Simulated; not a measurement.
# Na2S4As2, r2SCAN: a self-consistent calculation at fixed positions

Program: an electronic-structure code (development build), plane waves with its own PAW datasets. The cell is a known structure type with other elements put in, then strained and with its atoms displaced. It was generated, and needn't be a real material.

## Input

Lengths are in Å, energies in eV and positions fractional. Keys for the starting density, mixing and convergence are left out.

```yaml
crystal:
  lattice:
    - [5.512837, -0.022106, -0.075912]
    - [-0.02883, 5.533987, 0.065426]
    - [-2.636357, -2.515972, 5.202544]
  atoms:
    - { symbol: Na, position: [0.387934, 0.62001, 0.759557] }
    - { symbol: Na, position: [0.675106, 0.385424, 0.259892] }
    - { symbol: S, position: [0.294051, 0.147516, 0.736997] }
    - { symbol: S, position: [0.719234, 0.88434, 0.269046] }
    - { symbol: As, position: [0.107178, 0.886976, 0.235538] }
    - { symbol: As, position: [0.919332, 0.135144, 0.77037] }
    - { symbol: S, position: [0.129045, 0.291805, 0.228849] }
    - { symbol: S, position: [0.865224, 0.735239, 0.792797] }
kpoints:
  mp_grid: { grid: [4, 4, 4], shift: [0.0, 0.5, 0.0] }
magnetization:
  spin_polarized: false
scf:
  occupations: { method: fermi_dirac }
  lower_state_search: "off"
hamiltonian:
  pseudopotentials: { kind: paw }
  xc: r2scan
basis:
  ecutwfc: 500
```

## Result

- Free energy: -16334.3598 eV per cell, -2041.7950 eV per atom (its zero depends on the PAW datasets)
- Energy extrapolated to zero smearing: -16334.3597 eV per cell
- Valence electrons: 72
- k-points at the start of the run: 32
- Spin: not polarised

Electrons near each atom are the smooth valence density's integral over a sphere (radii in Å: Na 1.40, S 1.32, As 1.40). The spheres may overlap, only waves up to 11 Å⁻¹ are summed, and the values aren't ionic charges.

| Atom | Electrons |
|---|---|
| Na 1 | 8.40 |
| Na 2 | 8.36 |
| S 3 | 5.48 |
| S 4 | 5.44 |
| As 5 | 14.19 |
| As 6 | 14.18 |
| S 7 | 5.46 |
| S 8 | 5.47 |

Long-wave Fourier components of the smooth valence density, as the integral over the cell of the density times exp(-iG·r), in electrons:

| h k l | d, Å | Re | Im |
|---|---|---|---|
| 0 0 1 | 5.195 | 3.66 | -0.16 |
| 0 1 0 | 5.000 | 10.8 | -1.54 |
| 1 0 0 | 4.884 | 15.0 | 0.38 |
| 1 0 -1 | 4.856 | 3.05 | 1.47 |
| 0 1 -1 | 4.765 | -3.86 | 1.67 |
| 1 -1 0 | 3.922 | 12.2 | 0.87 |
| 1 1 -1 | 3.884 | 0.23 | 0.27 |
| 1 -1 -1 | 3.186 | 25.2 | -2.55 |
| 1 1 0 | 3.181 | 23.3 | -4.92 |
| 1 -1 1 | 3.077 | -23.1 | 4.17 |
| 1 1 -2 | 3.045 | -22.6 | 3.41 |
| 0 1 1 | 3.014 | 4.84 | -0.29 |
| 1 0 1 | 2.942 | 2.93 | -1.87 |
| 1 0 -2 | 2.924 | -4.98 | -0.28 |

This state isn't known to be the ground state.
